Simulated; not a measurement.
# YbNi5, PBE +U: a self-consistent calculation at fixed positions

Program: an electronic-structure code (development build), plane waves with its own PAW datasets. The cell is a known structure type with other elements put in, at an estimated volume. It was generated, and needn't be a real material.

## Input

Lengths are in Å, energies in eV and positions fractional. Keys for the starting density, mixing and convergence are left out.

```yaml
crystal:
  lattice:
    - [4.73426091, 0.0, 0.0]
    - [-2.36713095, 4.0999938, 0.0]
    - [0.0, 0.0, 3.90304097]
  atoms:
    - { symbol: Yb, position: [0.0, 0.0, 0.0], spin: 1.0 }
    - { symbol: Ni, position: [0.5, 0.0, 0.5], spin: -2.0 }
    - { symbol: Ni, position: [0.5, 0.5, 0.5], spin: 2.0 }
    - { symbol: Ni, position: [0.0, 0.5, 0.5], spin: -2.0 }
    - { symbol: Ni, position: [0.3333, 0.6667, 0.0], spin: 2.0 }
    - { symbol: Ni, position: [0.6666, 0.3333, 0.0], spin: -2.0 }
kpoints:
  mp_grid: { grid: [5, 5, 5], shift: [0.0, 0.0, 0.0] }
magnetization:
  spin_polarized: true
scf:
  occupations: { method: fermi_dirac }
hamiltonian:
  pseudopotentials: { kind: paw }
  xc: pbe
  hubbard:
    projectors: all-electron-ortho-atomic
    sites:
      - { species: Ni, l: d, u_eff: 6.28 }
      - { species: Yb, l: f, u_eff: 4.2 }
basis:
  ecutwfc: 420
```

## Result

- Free energy: -42981.0417 eV per cell, -7163.5070 eV per atom (its zero depends on the PAW datasets)
- Energy extrapolated to zero smearing: -42981.0167 eV per cell
- Valence electrons: 114
- k-points at the start of the run: 63 (the crystal's symmetry wasn't imposed)
- Spin: collinear
- Total spin moment of the cell: about -1.8 μB

Electrons near each atom are the smooth valence density's integral over a sphere (radii in Å: Yb 1.40, Ni 1.38). The spheres may overlap, only waves up to 11 Å⁻¹ are summed, and the values aren't ionic charges. The spin moments are the program's own, from other spheres that don't overlap.

| Atom | Electrons | Spin moment, μB |
|---|---|---|
| Yb 1 | 22.32 | 0.01 |
| Ni 2 | 17.92 | -0.92 |
| Ni 3 | 18.11 | -0.11 |
| Ni 4 | 17.92 | -0.91 |
| Ni 5 | 17.92 | 0.93 |
| Ni 6 | 17.92 | -0.90 |

Long-wave Fourier components of the smooth valence density, as its integral over the cell times exp(-iG·r), in electrons:

| h k l | d, Å | Re | Im |
|---|---|---|---|
| 0 1 0 | 4.100 | -11.6 | 0.00 |
| 1 -1 0 | 4.100 | -11.4 | -0.01 |
| 1 0 0 | 4.100 | -11.6 | 0.00 |
| 0 0 1 | 3.903 | 3.65 | 0.00 |
| 0 1 1 | 2.827 | 16.0 | 0.01 |
| 0 1 -1 | 2.827 | 16.1 | -0.01 |
| 1 -1 1 | 2.827 | 15.8 | -0.01 |
| 1 -1 -1 | 2.827 | 15.8 | 0.01 |
| 1 0 1 | 2.827 | 16.0 | -0.01 |
| 1 0 -1 | 2.827 | 16.0 | 0.00 |
| 1 -2 0 | 2.367 | 25.7 | 0.01 |
| 1 1 0 | 2.367 | 25.9 | 0.01 |
| 2 -1 0 | 2.367 | 25.7 | 0.02 |
| 0 2 0 | 2.050 | 33.7 | 0.03 |

A later search on this cell and these settings reached a lower state, so the state above isn't the ground state.
